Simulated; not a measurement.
# WC, a composed functional +U: a self-consistent calculation at fixed positions

Program: an electronic-structure code (development build), plane waves with its own PAW datasets. The cell is strained, with displaced atoms. It was generated, and needn't be a real material.

## Input

Lengths are in Å, energies in eV and positions fractional. Keys for the starting density, mixing and convergence are left out.

```yaml
crystal:
  lattice:
    - [3.041339, -0.022555, 0.120146]
    - [-1.540203, 2.605041, -0.003079]
    - [0.117303, 0.064254, 2.817617]
  atoms:
    - { symbol: W, position: [0.9827, 0.949862, 0.031711] }
    - { symbol: C, position: [0.707168, 0.355995, 0.46966] }
kpoints:
  mp_grid: { grid: [7, 7, 6], shift: [0.0, 0.0, 0.5] }
magnetization:
  spin_polarized: false
scf:
  occupations: { method: fermi_dirac }
  lower_state_search: "off"
hamiltonian:
  pseudopotentials: { kind: paw }
  xc: { exchange: r2scan, correlation: pbe }
  hubbard: { projectors: atomic, sites: [{ species: W, l: d, u_eff: 0.97 }] }
basis:
  ecutwfc: 500
```

## Result

- Free energy: -10645.5300 eV per cell, -5322.7650 eV per atom (its zero depends on the PAW datasets)
- Energy extrapolated to zero smearing: -10645.5249 eV per cell
- Valence electrons: 18
- k-points at the start of the run: 147
- Spin: not polarised

Electrons near each atom are the smooth valence density's integral over a sphere (radii in Å: W 1.40, C 1.06). The spheres may overlap, only waves up to 11 Å⁻¹ are summed, and the values aren't ionic charges.

| Atom | Electrons |
|---|---|
| W 1 | 12.88 |
| C 2 | 4.11 |

Eigenvalues of the Hubbard occupation matrices (for one spin):

- W 1 5d: 0.59 0.64 0.66 0.72 0.73

Long-wave Fourier components of the smooth valence density, as its integral over the cell times exp(-iG·r), in electrons:

| h k l | d, Å | Re | Im |
|---|---|---|---|
| 0 0 1 | 2.809 | 4.44 | -1.81 |
| 1 -1 0 | 2.638 | 4.90 | -2.91 |
| 1 0 0 | 2.598 | 5.54 | 2.58 |
| 0 1 0 | 2.591 | 4.49 | 0.35 |
| 1 0 1 | 2.002 | 4.47 | -1.49 |
| 1 -1 1 | 1.970 | 3.95 | -0.40 |
| 0 1 1 | 1.950 | 4.18 | 1.46 |
| 1 -1 -1 | 1.879 | 4.15 | 0.66 |
| 0 1 -1 | 1.863 | 3.63 | 2.24 |
| 1 0 -1 | 1.825 | 3.01 | 0.01 |
| 2 -1 0 | 1.517 | 2.44 | -0.39 |
| 1 -2 0 | 1.513 | 2.07 | -0.87 |
| 1 1 0 | 1.490 | 2.04 | 0.52 |
| 0 0 2 | 1.404 | 1.61 | -0.40 |

This state isn't known to be the ground state.
